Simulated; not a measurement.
# Os4As8, PBE: a self-consistent calculation at fixed positions

Program: an electronic-structure code (development build), plane waves with its own PAW datasets. The cell is strained, with displaced atoms. It was generated, and needn't be a real material.

## Input

Lengths are in Å, energies in eV and positions fractional. Keys for the starting density, mixing and convergence are left out.

```yaml
crystal:
  lattice:
    - [5.547697, 0.025723, -0.004281]
    - [0.027041, 6.304507, 3.202449]
    - [-0.004767, 0.119248, 6.159887]
  atoms:
    - { symbol: Os, position: [0.991002, 0.991142, 0.998105] }
    - { symbol: Os, position: [0.981726, 0.997798, 0.476013] }
    - { symbol: Os, position: [0.526451, 0.51926, 0.978187] }
    - { symbol: Os, position: [0.519399, 0.486194, 0.510409] }
    - { symbol: As, position: [0.169268, 0.380701, 0.315605] }
    - { symbol: As, position: [0.187303, 0.354486, 0.828085] }
    - { symbol: As, position: [0.860604, 0.630276, 0.195023] }
    - { symbol: As, position: [0.811211, 0.634299, 0.694626] }
    - { symbol: As, position: [0.630842, 0.110256, 0.208467] }
    - { symbol: As, position: [0.685823, 0.141926, 0.681784] }
    - { symbol: As, position: [0.306083, 0.860966, 0.320144] }
    - { symbol: As, position: [0.315056, 0.854893, 0.852353] }
kpoints:
  mp_grid: { grid: [3, 3, 4], shift: [0.5, 0.0, 0.5] }
magnetization:
  spin_polarized: false
scf:
  occupations: { method: fermi_dirac }
  lower_state_search: "off"
hamiltonian:
  pseudopotentials: { kind: paw }
  xc: pbe
basis:
  ecutwfc: 420
```

## Result

- Free energy: -84387.3876 eV per cell, -7032.2823 eV per atom (its zero depends on the PAW datasets)
- Energy extrapolated to zero smearing: -84387.3601 eV per cell
- Valence electrons: 184
- k-points at the start of the run: 18
- Spin: not polarised

Electrons near each atom are the smooth valence density's integral over a sphere (radii in Å: Os 1.40, As 1.40). The spheres may overlap, only waves up to 11 Å⁻¹ are summed, and the values aren't ionic charges.

| Atom | Electrons |
|---|---|
| Os 1 | 15.14 |
| Os 2 | 14.97 |
| Os 3 | 15.08 |
| Os 4 | 15.03 |
| As 5 | 14.20 |
| As 6 | 14.13 |
| As 7 | 14.42 |
| As 8 | 14.56 |
| As 9 | 14.25 |
| As 10 | 14.39 |
| As 11 | 14.36 |
| As 12 | 14.25 |

Long-wave Fourier components of the smooth valence density, as the integral over the cell of the density times exp(-iG·r), in electrons:

| h k l | d, Å | Re | Im |
|---|---|---|---|
| 0 1 0 | 6.241 | -0.36 | 3.38 |
| 0 1 1 | 5.609 | 3.30 | -0.13 |
| 1 0 0 | 5.548 | 1.08 | 2.22 |
| 0 0 1 | 5.438 | 1.13 | -1.61 |
| 1 1 0 | 4.166 | 17.1 | 2.77 |
| 1 -1 0 | 4.127 | 16.1 | -4.56 |
| 1 1 1 | 3.949 | 2.22 | 1.33 |
| 1 -1 -1 | 3.939 | 2.14 | -8.89 |
| 1 0 -1 | 3.894 | 4.54 | -1.14 |
| 1 0 1 | 3.872 | -4.48 | -10.3 |
| 0 2 1 | 3.511 | 0.57 | -6.93 |
| 0 1 -1 | 3.387 | -1.59 | 9.37 |
| 0 2 0 | 3.121 | 28.7 | 0.36 |
| 0 1 2 | 3.078 | 0.24 | 4.31 |

This state isn't known to be the ground state.
